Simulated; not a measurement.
# Y3Ag3Mg3, PBE with spin-orbit coupling: a self-consistent calculation at fixed positions

Program: an electronic-structure code (development build), plane waves with its own PAW datasets. The cell is strained, with displaced atoms. It was generated, and needn't be a real material.

## Input

Lengths are in Å, energies in eV and positions fractional. Keys for the starting density, mixing and convergence are left out.

```yaml
crystal:
  lattice:
    - [3.892262, 6.703273, 0.062105]
    - [-3.986199, 6.757507, 0.05861]
    - [0.001888, 0.037645, 4.190323]
  atoms:
    - { symbol: "Y", position: [0.596375, 0.409595, 0.489081] }
    - { symbol: "Y", position: [0.409236, 0.00328, 0.503265] }
    - { symbol: "Y", position: [0.001238, 0.598357, 0.492394] }
    - { symbol: Ag, position: [0.342469, 0.330845, 0.994318] }
    - { symbol: Ag, position: [0.666212, 0.66858, 0.992654] }
    - { symbol: Ag, position: [0.000689, 0.999905, 0.49372] }
    - { symbol: Mg, position: [0.267865, 0.735907, 0.010193] }
    - { symbol: Mg, position: [0.750706, 0.999212, 0.025781] }
    - { symbol: Mg, position: [0.999576, 0.245951, 0.996618] }
kpoints:
  mp_grid: { grid: [3, 3, 4], shift: [0.5, 0.0, 0.5] }
magnetization:
  noncollinear: true
  spin_orbit: true
scf:
  occupations: { method: gaussian, width: 0.0111 }
hamiltonian:
  pseudopotentials: { kind: paw_fr }
  xc: pbe
basis:
  ecutwfc: 420
```

## Result

- Free energy: -40100.9193 eV per cell, -4455.6577 eV per atom (its zero depends on the PAW datasets)
- Energy extrapolated to zero smearing: -40100.9189 eV per cell
- Valence electrons: 120
- k-points at the start of the run: 18
- Spin: spinor wavefunctions, with every site's spin moment under 0.01 μB

Electrons near each atom are the smooth valence density's integral over a sphere (radii in Å: Y 1.40, Ag 1.40, Mg 1.40). The spheres may overlap, only waves up to 11 Å⁻¹ are summed, and the values aren't ionic charges.

| Atom | Electrons |
|---|---|
| Y 1 | 8.74 |
| Y 2 | 8.73 |
| Y 3 | 8.72 |
| Ag 4 | 18.10 |
| Ag 5 | 18.11 |
| Ag 6 | 18.12 |
| Mg 7 | 8.94 |
| Mg 8 | 8.94 |
| Mg 9 | 8.92 |

Long-wave Fourier components of the smooth valence density, as its integral over the cell times exp(-iG·r), in electrons:

| h k l | d, Å | Re | Im |
|---|---|---|---|
| 0 1 0 | 6.840 | 2.93 | 0.18 |
| 1 0 0 | 6.758 | 1.14 | 0.70 |
| 1 1 0 | 6.729 | 3.79 | 0.39 |
| 0 0 1 | 4.190 | 18.2 | -1.70 |
| 1 -1 0 | 3.939 | 28.4 | 2.66 |
| 1 2 0 | 3.922 | 26.5 | 1.49 |
| 2 1 0 | 3.875 | 27.6 | -3.42 |
| 0 1 1 | 3.586 | -16.3 | -1.77 |
| 1 1 1 | 3.586 | -14.2 | -1.94 |
| 1 0 1 | 3.577 | -17.1 | -0.69 |
| 0 1 -1 | 3.560 | -17.2 | 1.41 |
| 1 0 -1 | 3.545 | -18.9 | 1.31 |
| 1 1 -1 | 3.528 | -17.5 | 1.87 |
| 0 2 0 | 3.420 | 2.33 | -2.12 |

This state isn't known to be the ground state.
